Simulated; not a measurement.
# GaVFe2, PBE +U with spin-orbit coupling: a self-consistent calculation at fixed positions

Program: an electronic-structure code (development build), plane waves with its own PAW datasets. The cell is a known structure type with other elements put in, then strained and with its atoms displaced. It was generated, and needn't be a real material.

## Input

Lengths are in Å, energies in eV and positions fractional. Keys for the starting density, mixing and convergence are left out.

```yaml
crystal:
  lattice:
    - [0.013853, 2.927416, 2.918217]
    - [2.94487, 0.01525, 2.91682]
    - [2.952421, 2.933569, 0.007699]
  atoms:
    - { symbol: Ga, position: [0.989637, 0.033896, 0.953736] }
    - { symbol: V, position: [0.487598, 0.494041, 0.527748], spin: 2, spin_axis: [0.00335, 0.70821, 0.70599] }
    - { symbol: Fe, position: [0.263219, 0.263069, 0.239817], spin: 4, spin_axis: [0.00335, 0.70821, 0.70599] }
    - { symbol: Fe, position: [0.787999, 0.733101, 0.723362], spin: 4, spin_axis: [0.00335, 0.70821, 0.70599] }
kpoints:
  mp_grid: { grid: [5, 5, 5], shift: [0.5, 0.0, 0.0] }
magnetization:
  noncollinear: true
  spin_orbit: true
scf:
  occupations: { method: gaussian, width: 0.1129 }
hamiltonian:
  pseudopotentials: { kind: paw_fr }
  xc: pbe
  hubbard:
    projectors: all-electron-ortho-atomic
    sites:
      - { species: Fe, l: d, u_eff: 1.69 }
      - { species: V, l: d, u_eff: 3.58 }
basis:
  ecutwfc: 420
```

## Result

- Free energy: -15651.1959 eV per cell, -3912.7990 eV per atom (its zero depends on the PAW datasets)
- Energy extrapolated to zero smearing: -15651.1874 eV per cell
- Valence electrons: 58
- k-points at the start of the run: 125
- Spin: spinor wavefunctions
- Total spin moment of the cell: about (1.5, 1.7, -0.8) μB

Electrons near each atom are the smooth valence density's integral over a sphere (radii in Å: Ga 1.40, V 1.40, Fe 1.40). The spheres may overlap, only waves up to 11 Å⁻¹ are summed, and the values aren't ionic charges. The spin moments are the program's own, under a smooth weight round each atom that overlaps its neighbours', so an atom can show some of a neighbour's spin and they needn't add up to the total.

| Atom | Electrons | Spin moment (x, y, z), μB |
|---|---|---|
| Ga 1 | 12.63 | 0.02, 0.02, -0.01 |
| V 2 | 12.47 | -1.18, -1.29, 0.65 |
| Fe 3 | 15.99 | 1.40, 1.54, -0.77 |
| Fe 4 | 16.01 | 1.38, 1.51, -0.75 |

Eigenvalues of the Hubbard occupation matrices (spin and orbital together):

- V 2 3d: 0.10 0.11 0.15 0.16 0.18 0.34 0.34 0.79 0.80 0.81
- Fe 3 3d: 0.32 0.36 0.38 0.52 0.62 0.93 0.93 0.93 0.94 0.94
- Fe 4 3d: 0.30 0.36 0.38 0.55 0.64 0.92 0.93 0.93 0.94 0.94

Long-wave Fourier components of the smooth valence density, as the integral over the cell of the density times exp(-iG·r), in electrons:

| h k l | d, Å | Re | Im |
|---|---|---|---|
| 1 1 1 | 3.393 | 2.25 | 1.87 |
| 0 0 1 | 3.381 | -0.87 | 4.23 |
| 1 0 0 | 3.372 | 2.57 | -0.38 |
| 0 1 0 | 3.369 | -1.86 | -2.42 |
| 0 1 1 | 2.942 | -5.12 | -3.31 |
| 1 0 1 | 2.923 | -6.02 | 3.39 |
| 1 1 0 | 2.914 | -5.32 | 2.98 |
| 1 1 2 | 2.081 | 29.5 | 3.05 |
| 1 2 1 | 2.072 | 30.1 | -0.99 |
| 1 0 -1 | 2.068 | 29.1 | -4.81 |
| 2 1 1 | 2.067 | 29.8 | -1.76 |
| 1 -1 0 | 2.066 | 29.4 | -0.74 |
| 0 1 -1 | 2.060 | 29.0 | -3.96 |
| 1 2 2 | 1.776 | -1.81 | 2.03 |

This state isn't known to be the ground state.
